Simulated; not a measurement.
# O10Sr2CsTa3, r2SCAN: a self-consistent calculation at fixed positions

Program: an electronic-structure code (development build), plane waves with its own PAW datasets. The cell is strained, with displaced atoms. It was generated, and needn't be a real material.

## Input

Lengths are in Å, energies in eV and positions fractional. Keys for the starting density, mixing and convergence are left out.

```yaml
crystal:
  lattice:
    - [3.92224404, 0.02395734, 0.08242943]
    - [0.02395734, 4.02896587, -0.03797773]
    - [0.32844713, -0.15132554, 15.7897552]
  atoms:
    - { symbol: O, position: [0.00435842, 0.4745249, 0.2590588] }
    - { symbol: O, position: [0.50204084, 0.95321112, 0.25900498] }
    - { symbol: O, position: [0.03036606, 0.5310995, 0.74586047] }
    - { symbol: O, position: [0.5150265, 0.00745269, 0.74129958] }
    - { symbol: Sr, position: [0.53441612, 0.48325843, 0.13676331] }
    - { symbol: Sr, position: [0.49085045, 0.50986922, 0.86471612] }
    - { symbol: O, position: [0.98050576, 0.98130133, 0.39553835] }
    - { symbol: O, position: [0.95948942, 0.98008928, 0.59745335] }
    - { symbol: Cs, position: [0.5052922, 0.51155556, 0.50505949] }
    - { symbol: Ta, position: [0.98458084, 0.99151651, 0.29061222] }
    - { symbol: Ta, position: [0.00134659, 0.98922821, 0.70952107] }
    - { symbol: O, position: [0.95072607, 0.99159537, 0.1270084] }
    - { symbol: O, position: [0.98105648, 0.98040195, 0.87756506] }
    - { symbol: O, position: [0.99168549, 0.49759374, 0.99950348] }
    - { symbol: O, position: [0.51144218, 0.98055991, 0.99891562] }
    - { symbol: Ta, position: [0.00314728, 0.0143086, 0.9980544] }
kpoints:
  mp_grid: { grid: [5, 5, 2], shift: [0.5, 0.0, 0.0] }
magnetization:
  spin_polarized: false
scf:
  occupations: { method: fermi_dirac }
  lower_state_search: "off"
hamiltonian:
  pseudopotentials: { kind: paw }
  xc: r2scan
basis:
  ecutwfc: 500
```

## Result

- Free energy: -48338.3426 eV per cell, -3021.1464 eV per atom (its zero depends on the PAW datasets)
- Energy extrapolated to zero smearing: -48338.3425 eV per cell
- Valence electrons: 128
- k-points at the start of the run: 26
- Spin: not polarised

Electrons near each atom are the smooth valence density's integral over a sphere (radii in Å: O 0.95, Sr 1.40, Cs 1.40, Ta 1.40). The spheres may overlap, only waves up to 11 Å⁻¹ are summed, and the values aren't ionic charges.

| Atom | Electrons |
|---|---|
| O 1 | 5.75 |
| O 2 | 5.78 |
| O 3 | 5.75 |
| O 4 | 5.78 |
| Sr 5 | 8.01 |
| Sr 6 | 7.99 |
| O 7 | 5.92 |
| O 8 | 5.75 |
| Cs 9 | 6.68 |
| Ta 10 | 12.21 |
| Ta 11 | 11.80 |
| O 12 | 5.71 |
| O 13 | 5.76 |
| O 14 | 5.82 |
| O 15 | 5.86 |
| Ta 16 | 11.98 |

Long-wave Fourier components of the smooth valence density, as the integral over the cell of the density times exp(-iG·r), in electrons:

| h k l | d, Å | Re | Im |
|---|---|---|---|
| 0 0 1 | 15.777 | 19.9 | 0.04 |
| 0 0 2 | 7.889 | -11.6 | 0.48 |
| 0 0 3 | 5.259 | 15.2 | 1.82 |
| 0 1 0 | 4.028 | 28.9 | 4.57 |
| 0 0 4 | 3.944 | 21.5 | -0.64 |
| 0 1 -1 | 3.921 | 0.84 | -1.26 |
| 1 0 0 | 3.920 | 28.3 | 5.94 |
| 0 1 1 | 3.885 | -1.69 | -1.44 |
| 1 0 1 | 3.842 | 2.71 | 0.38 |
| 1 0 -1 | 3.767 | -2.86 | 1.12 |
| 0 1 -2 | 3.616 | -3.85 | -1.94 |
| 1 0 2 | 3.570 | -2.32 | 2.01 |
| 0 1 2 | 3.560 | -6.21 | -1.40 |
| 1 0 -2 | 3.453 | -7.40 | -0.03 |

This state isn't known to be the ground state.
